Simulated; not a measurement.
# Co2Sc4, r2SCAN: a self-consistent calculation at fixed positions

Program: an electronic-structure code (development build), plane waves with its own PAW datasets. The cell is strained, with displaced atoms. It was generated, and needn't be a real material.

## Input

Lengths are in Å, energies in eV and positions fractional. Keys for the starting density, mixing and convergence are left out.

```yaml
crystal:
  lattice:
    - [-3.28073, 3.280072, 2.890856]
    - [3.278742, -3.275602, 2.883525]
    - [3.281649, 3.276521, -2.885782]
  atoms:
    - { symbol: Co, position: [0.244686, 0.264123, 0.0068] }
    - { symbol: Co, position: [0.748745, 0.7598, 0.020137] }
    - { symbol: Sc, position: [0.681487, 0.150136, 0.840623] }
    - { symbol: Sc, position: [0.180955, 0.329476, 0.518525] }
    - { symbol: Sc, position: [0.323634, 0.80863, 0.15336] }
    - { symbol: Sc, position: [0.847382, 0.704969, 0.515188] }
kpoints:
  mp_grid: { grid: [4, 4, 4], shift: [0.0, 0.5, 0.0] }
magnetization:
  spin_polarized: false
scf:
  occupations: { method: methfessel_paxton, width: 0.0971 }
  lower_state_search: "off"
hamiltonian:
  pseudopotentials: { kind: paw }
  xc: r2scan
basis:
  ecutwfc: 500
```

## Result

- Free energy: -18825.7585 eV per cell, -3137.6264 eV per atom (its zero depends on the PAW datasets)
- Energy extrapolated to zero smearing: -18825.7581 eV per cell
- Valence electrons: 78
- k-points at the start of the run: 32
- Spin: not polarised

Electrons near each atom are the smooth valence density's integral over a sphere (radii in Å: Co 1.39, Sc 1.40). The spheres may overlap, only waves up to 11 Å⁻¹ are summed, and the values aren't ionic charges.

| Atom | Electrons |
|---|---|
| Co 1 | 16.56 |
| Co 2 | 16.55 |
| Sc 3 | 9.44 |
| Sc 4 | 9.44 |
| Sc 5 | 9.45 |
| Sc 6 | 9.43 |

Long-wave Fourier components of the smooth valence density, as its integral over the cell times exp(-iG·r), in electrons:

| h k l | d, Å | Re | Im |
|---|---|---|---|
| 0 0 1 | 4.638 | 22.4 | -0.56 |
| 1 -1 0 | 4.637 | 23.4 | 5.57 |
| 1 0 0 | 4.337 | 1.46 | -0.61 |
| 1 0 -1 | 4.336 | -0.82 | -0.52 |
| 0 1 0 | 4.333 | 1.16 | 1.70 |
| 0 1 -1 | 4.330 | -3.14 | -0.86 |
| 1 -1 -1 | 3.280 | 11.1 | 4.89 |
| 1 -1 1 | 3.278 | 10.1 | 2.08 |
| 1 1 -1 | 2.887 | -0.83 | -0.70 |
| 2 -1 -1 | 2.616 | -17.0 | 0.68 |
| 2 -1 0 | 2.616 | 16.1 | -1.33 |
| 1 0 1 | 2.616 | -14.9 | 0.94 |
| 0 1 1 | 2.616 | 15.8 | 0.57 |
| 1 0 -2 | 2.615 | 15.0 | -0.20 |

This state isn't known to be the ground state.
